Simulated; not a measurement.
# SrTlCdSb2, a composed functional: a self-consistent calculation at fixed positions

Program: an electronic-structure code (development build), plane waves with its own PAW datasets. The cell is a crystal's, with a point defect. It was generated, and needn't be a real material.

## Input

Lengths are in Å, energies in eV and positions fractional. Keys for the starting density, mixing and convergence are left out.

```yaml
crystal:
  lattice:
    - [2.42038, 4.034934, 0.055323]
    - [-2.422954, 4.03642, 0.06333]
    - [-0.0133, 0.113791, 8.026486]
  atoms:
    - { symbol: Sr, position: [0.000668, 0.994982, 0.996331] }
    - { symbol: Tl, position: [0.328086, 0.345299, 0.59921] }
    - { symbol: Cd, position: [0.683042, 0.608659, 0.35994] }
    - { symbol: Sb, position: [0.397272, 0.307659, 0.264689] }
    - { symbol: Sb, position: [0.674625, 0.648928, 0.751724] }
kpoints:
  mp_grid: { grid: [4, 4, 3], shift: [0.5, 0.0, 0.5] }
magnetization:
  spin_polarized: false
scf:
  occupations: { method: methfessel_paxton, width: 0.148 }
  lower_state_search: "off"
hamiltonian:
  pseudopotentials: { kind: paw }
  xc:
    exchange: { pbe: { weight: 1.0, kappa: 0.745, mu: 0.1552 } }
    correlation: lyp
basis:
  ecutwfc: 420
```

## Result

- Free energy: -35867.1083 eV per cell, -7173.4217 eV per atom (its zero depends on the PAW datasets)
- Energy extrapolated to zero smearing: -35867.1072 eV per cell
- Valence electrons: 73
- k-points at the start of the run: 24
- Spin: not polarised

Electrons near each atom are the smooth valence density's integral over a sphere (radii in Å: Sr 1.40, Tl 1.40, Cd 1.40, Sb 1.40). The spheres may overlap, only waves up to 11 Å⁻¹ are summed, and the values aren't ionic charges.

| Atom | Electrons |
|---|---|
| Sr 1 | 8.00 |
| Tl 2 | 11.42 |
| Cd 3 | 18.84 |
| Sb 4 | 13.33 |
| Sb 5 | 13.19 |

Long-wave Fourier components of the smooth valence density, as its integral over the cell times exp(-iG·r), in electrons:

| h k l | d, Å | Re | Im |
|---|---|---|---|
| 0 0 1 | 8.024 | -13.9 | -7.29 |
| 0 1 0 | 4.154 | -21.8 | 1.30 |
| 1 0 0 | 4.152 | -18.6 | 9.77 |
| 1 1 0 | 4.034 | -10.1 | -6.43 |
| 0 0 2 | 4.012 | -15.8 | 9.55 |
| 0 1 1 | 3.716 | 10.6 | 4.64 |
| 1 0 1 | 3.705 | 13.0 | 3.99 |
| 1 0 -1 | 3.669 | 13.9 | -8.25 |
| 0 1 -1 | 3.662 | 23.7 | -3.28 |
| 1 1 1 | 3.647 | 15.0 | 1.61 |
| 1 1 -1 | 3.563 | 7.71 | 3.28 |
| 0 1 2 | 2.912 | 1.21 | -9.12 |
| 1 0 2 | 2.902 | -1.43 | -10.2 |
| 1 1 2 | 2.887 | 27.0 | 3.19 |

This state isn't known to be the ground state.
